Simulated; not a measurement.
# Ti4Zr6Si6, a composed functional: a self-consistent calculation at fixed positions

Program: an electronic-structure code (development build), plane waves with its own PAW datasets. The cell is a known structure type with other elements put in, at an estimated volume. It was generated, and needn't be a real material.

## Input

Lengths are in Å, energies in eV and positions fractional. Keys for the starting density, mixing and convergence are left out.

```yaml
crystal:
  lattice:
    - [7.709392, 0.0, 0.0]
    - [-3.854696, 6.676533, 0.0]
    - [0.0, 0.0, 5.361875]
  atoms:
    - { symbol: Ti, position: [0.3333, 0.6667, 0.0] }
    - { symbol: Ti, position: [0.6666, 0.3333, 0.5] }
    - { symbol: Ti, position: [0.6667, 0.3333, 0.0] }
    - { symbol: Ti, position: [0.3334, 0.6667, 0.5] }
    - { symbol: Zr, position: [0.239, 0.0, 0.25] }
    - { symbol: Zr, position: [0.239, 0.239, 0.75] }
    - { symbol: Zr, position: [0.0, 0.239, 0.25] }
    - { symbol: Zr, position: [0.761, 0.0, 0.75] }
    - { symbol: Zr, position: [0.761, 0.761, 0.25] }
    - { symbol: Zr, position: [0.0, 0.761, 0.75] }
    - { symbol: Si, position: [0.61, 0.0, 0.25] }
    - { symbol: Si, position: [0.61, 0.61, 0.75] }
    - { symbol: Si, position: [0.0, 0.61, 0.25] }
    - { symbol: Si, position: [0.39, 0.0, 0.75] }
    - { symbol: Si, position: [0.39, 0.39, 0.25] }
    - { symbol: Si, position: [0.0, 0.39, 0.75] }
kpoints:
  mp_grid: { grid: [3, 3, 4], shift: [0.0, 0.0, 0.0] }
magnetization:
  spin_polarized: false
scf:
  occupations: { method: fermi_dirac }
  lower_state_search: "off"
hamiltonian:
  pseudopotentials: { kind: paw }
  xc: { exchange: r2scan, correlation: pbe }
basis:
  ecutwfc: 500
```

## Result

- Free energy: -39032.4729 eV per cell, -2439.5296 eV per atom (its zero depends on the PAW datasets)
- Energy extrapolated to zero smearing: -39032.3123 eV per cell
- Valence electrons: 144
- k-points at the start of the run: 14
- Spin: not polarised

Electrons near each atom are the smooth valence density's integral over a sphere (radii in Å: Ti 1.40, Zr 1.40, Si 1.40). The spheres may overlap, only waves up to 11 Å⁻¹ are summed, and the values aren't ionic charges.

| Atom | Electrons |
|---|---|
| Ti 1 | 10.96 |
| Ti 2 | 10.96 |
| Ti 3 | 10.96 |
| Ti 4 | 10.96 |
| Zr 5 | 10.10 |
| Zr 6 | 10.10 |
| Zr 7 | 10.10 |
| Zr 8 | 10.10 |
| Zr 9 | 10.10 |
| Zr 10 | 10.10 |
| Si 11 | 3.66 |
| Si 12 | 3.66 |
| Si 13 | 3.66 |
| Si 14 | 3.66 |
| Si 15 | 3.66 |
| Si 16 | 3.66 |

Long-wave Fourier components of the smooth valence density, as its integral over the cell times exp(-iG·r), in electrons:

| h k l | d, Å | Re | Im |
|---|---|---|---|
| 0 1 0 | 6.676 | -1.55 | 0.00 |
| 1 0 0 | 6.676 | -1.56 | 0.00 |
| 1 -1 0 | 6.676 | -1.56 | 0.00 |
| 1 1 0 | 3.855 | 16.6 | 0.00 |
| 1 -2 0 | 3.855 | 16.6 | 0.00 |
| 2 -1 0 | 3.855 | 16.6 | 0.00 |
| 0 2 0 | 3.338 | -25.2 | 0.00 |
| 2 0 0 | 3.338 | -25.2 | 0.00 |
| 2 -2 0 | 3.338 | -25.2 | 0.00 |
| 1 1 1 | 3.130 | -17.3 | 0.00 |
| 1 1 -1 | 3.130 | 17.3 | 0.00 |
| 1 -2 1 | 3.130 | -17.3 | 0.00 |
| 1 -2 -1 | 3.130 | 17.3 | 0.00 |
| 2 -1 1 | 3.130 | 17.3 | 0.00 |

This state isn't known to be the ground state.
